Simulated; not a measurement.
# Bi, r2SCAN: a self-consistent calculation at fixed positions

Program: an electronic-structure code (development build), plane waves with its own PAW datasets. The system is an isolated atom, molecule or cluster in a periodic box.

## Input

Lengths are in Å, energies in eV and positions fractional. Keys for the starting density, mixing and convergence are left out.

```yaml
crystal:
  lattice:
    - [8.670758, 0.0, 0.0]
    - [0.0, 11.869631, 0.0]
    - [0.0, 0.0, 9.713313]
  atoms:
    - { symbol: Bi, position: [0.284376, 0.54818, 0.009345] }
kpoints:
  mp_grid: { grid: [1, 1, 1], shift: [0.0, 0.0, 0.0] }
magnetization:
  spin_polarized: false
scf:
  occupations: { method: fermi_dirac }
  lower_state_search: "off"
hamiltonian:
  pseudopotentials: { kind: paw }
  xc: r2scan
basis:
  ecutwfc: 500
```

## Result

- Free energy: -12407.1843 eV per cell, -12407.1843 eV per atom (its zero depends on the PAW datasets)
- Energy extrapolated to zero smearing: -12406.9764 eV per cell
- Valence electrons: 15
- k-points at the start of the run: 1
- Spin: not polarised

Electrons near each atom are the smooth valence density's integral over a sphere (radii in Å: Bi 1.40). The spheres may overlap, only waves up to 11 Å⁻¹ are summed, and the values aren't ionic charges.

| Atom | Electrons |
|---|---|
| Bi 1 | 12.64 |

Long-wave Fourier components of the smooth valence density, as its integral over the cell times exp(-iG·r), in electrons:

| h k l | d, Å | Re | Im |
|---|---|---|---|
| 0 1 0 | 11.870 | -13.6 | 4.25 |
| 0 0 1 | 9.713 | 13.9 | -0.82 |
| 1 0 0 | 8.671 | -2.93 | -13.3 |
| 0 1 1 | 7.517 | -12.4 | 4.68 |
| 0 1 -1 | 7.517 | -12.8 | 3.20 |
| 1 1 0 | 7.002 | 6.45 | 11.3 |
| 1 -1 0 | 7.002 | -1.13 | 13.0 |
| 1 0 1 | 6.468 | -3.45 | -12.2 |
| 1 0 -1 | 6.468 | -1.99 | -12.6 |
| 0 2 0 | 5.935 | 10.2 | -7.02 |
| 1 1 1 | 5.680 | 6.63 | 10.2 |
| 1 1 -1 | 5.680 | 5.39 | 10.9 |
| 1 -1 1 | 5.680 | -0.34 | 12.1 |
| 1 -1 -1 | 5.680 | -1.76 | 12.0 |

This state isn't known to be the ground state.
